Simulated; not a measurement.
# Cl2N2Ti2, PBE: a self-consistent calculation at fixed positions

Program: an electronic-structure code (development build), plane waves with its own PAW datasets. The cell matches entry 1537490 of the Crystallography Open Database, at 0.996 times its volume per atom.

## Input

Lengths are in Å, energies in eV and positions fractional. Keys for the starting density, mixing and convergence are left out.

```yaml
crystal:
  lattice:
    - [3.93121643, 0.0, 0.0]
    - [0.0, 3.2532139, 0.0]
    - [0.0, 0.0, 7.79153717]
  atoms:
    - { symbol: Cl, position: [0.0, 0.0, 0.33] }
    - { symbol: Cl, position: [0.5, 0.5, 0.67] }
    - { symbol: "N", position: [0.0, 0.0, 0.95] }
    - { symbol: "N", position: [0.5, 0.5, 0.05] }
    - { symbol: Ti, position: [0.0, 0.5, 0.1], spin: 1, spin_axis: [0.24236, 0.82028, -0.51808] }
    - { symbol: Ti, position: [0.5, 0.0, 0.9], spin: 1, spin_axis: [0.53134, -0.57062, 0.62616] }
kpoints:
  mp_grid: { grid: [5, 6, 3], shift: [0.0, 0.0, 0.5] }
magnetization:
  noncollinear: true
  spin_orbit: false
scf:
  occupations: { method: methfessel_paxton, width: 0.0188 }
hamiltonian:
  pseudopotentials: { kind: paw }
  xc: pbe
basis:
  ecutwfc: 420
```

## Result

- Free energy: -7935.5783 eV per cell, -1322.5964 eV per atom (its zero depends on the PAW datasets)
- Energy extrapolated to zero smearing: -7935.5783 eV per cell
- Valence electrons: 48
- k-points at the start of the run: 24
- Spin: spinor wavefunctions, with every site's spin moment under 0.01 μB

Electrons near each atom are the smooth valence density's integral over a sphere (radii in Å: Cl 1.28, N 1.02, Ti 1.40). The spheres may overlap, only waves up to 11 Å⁻¹ are summed, and the values aren't ionic charges.

| Atom | Electrons |
|---|---|
| Cl 1 | 6.25 |
| Cl 2 | 6.25 |
| N 3 | 5.01 |
| N 4 | 5.01 |
| Ti 5 | 11.63 |
| Ti 6 | 11.63 |

Long-wave Fourier components of the smooth valence density, as its integral over the cell times exp(-iG·r), in electrons:

| h k l | d, Å | Re | Im |
|---|---|---|---|
| 0 0 1 | 7.792 | 20.5 | 0.00 |
| 0 0 2 | 3.896 | 6.89 | 0.00 |
| 1 0 1 | 3.510 | 0.00 | -14.4 |
| 1 0 -1 | 3.510 | 0.00 | 14.4 |
| 0 1 1 | 3.002 | 0.00 | 4.34 |
| 0 1 -1 | 3.002 | 0.00 | -4.34 |
| 1 0 2 | 2.767 | 0.00 | -3.92 |
| 1 0 -2 | 2.767 | 0.00 | 3.92 |
| 0 0 3 | 2.597 | 5.27 | 0.00 |
| 1 1 0 | 2.506 | -1.31 | 0.00 |
| 1 -1 0 | 2.506 | -1.31 | 0.00 |
| 0 1 2 | 2.497 | 0.00 | 19.4 |
| 0 1 -2 | 2.497 | 0.00 | -19.4 |
| 1 1 1 | 2.386 | -6.45 | 0.00 |

This state isn't known to be the ground state.
